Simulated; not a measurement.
# N6La3Re2, a composed functional: a self-consistent calculation at fixed positions

Program: an electronic-structure code (development build), plane waves with its own PAW datasets. The cell is a known structure type with other elements put in, at an estimated volume. It was generated, and needn't be a real material.

## Input

Lengths are in Å, energies in eV and positions fractional. Keys for the starting density, mixing and convergence are left out.

```yaml
crystal:
  lattice:
    - [0.0, 3.976193, 0.0]
    - [3.976193, 0.0, 0.0]
    - [1.988096, 1.988096, -10.291771]
  atoms:
    - { symbol: "N", position: [0.9129, 0.4129, 0.1742] }
    - { symbol: "N", position: [0.4129, 0.9129, 0.1742] }
    - { symbol: "N", position: [0.0871, 0.5871, 0.8258] }
    - { symbol: "N", position: [0.5871, 0.0871, 0.8258] }
    - { symbol: La, position: [0.0, 0.0, 0.0] }
    - { symbol: Re, position: [0.3977, 0.3977, 0.2046] }
    - { symbol: Re, position: [0.6023, 0.6023, 0.7954] }
    - { symbol: "N", position: [0.3051, 0.3051, 0.3898] }
    - { symbol: "N", position: [0.6949, 0.6949, 0.6102] }
    - { symbol: La, position: [0.8195, 0.8195, 0.361] }
    - { symbol: La, position: [0.1805, 0.1805, 0.639] }
kpoints:
  mp_grid: { grid: [5, 5, 2], shift: [0.5, 0.5, 0.0] }
magnetization:
  spin_polarized: false
scf:
  occupations: { method: fermi_dirac }
  lower_state_search: "off"
hamiltonian:
  pseudopotentials: { kind: paw }
  xc:
    exchange: { pbe: { weight: 1.0, kappa: 0.783, mu: 0.2343 } }
    correlation: pbe
basis:
  ecutwfc: 420
```

## Result

- Free energy: -42889.1513 eV per cell, -3899.0138 eV per atom (its zero depends on the PAW datasets)
- Energy extrapolated to zero smearing: -42889.0071 eV per cell
- Valence electrons: 93
- k-points at the start of the run: 18
- Spin: not polarised

Electrons near each atom are the smooth valence density's integral over a sphere (radii in Å: N 1.02, La 1.40, Re 1.40). The spheres may overlap, only waves up to 11 Å⁻¹ are summed, and the values aren't ionic charges.

| Atom | Electrons |
|---|---|
| N 1 | 4.98 |
| N 2 | 4.98 |
| N 3 | 4.98 |
| N 4 | 4.98 |
| La 5 | 8.26 |
| Re 6 | 14.36 |
| Re 7 | 14.36 |
| N 8 | 4.86 |
| N 9 | 4.86 |
| La 10 | 8.25 |
| La 11 | 8.25 |

Long-wave Fourier components of the smooth valence density, as its integral over the cell times exp(-iG·r), in electrons:

| h k l | d, Å | Re | Im |
|---|---|---|---|
| 0 0 1 | 10.292 | 6.54 | 0.00 |
| 0 0 2 | 5.146 | -23.8 | 0.00 |
| 0 1 0 | 3.904 | -8.29 | 0.00 |
| 0 1 1 | 3.904 | -8.29 | 0.00 |
| 1 0 0 | 3.904 | -8.29 | 0.00 |
| 1 0 1 | 3.904 | -8.29 | 0.00 |
| 0 1 2 | 3.440 | 8.40 | 0.00 |
| 0 1 -1 | 3.440 | 8.40 | 0.00 |
| 1 0 2 | 3.440 | 8.40 | 0.00 |
| 1 0 -1 | 3.440 | 8.40 | 0.00 |
| 0 0 3 | 3.431 | -11.7 | 0.00 |
| 0 1 3 | 2.860 | 18.6 | 0.00 |
| 0 1 -2 | 2.860 | 18.6 | 0.00 |
| 1 0 3 | 2.860 | 18.6 | 0.00 |

This state isn't known to be the ground state.
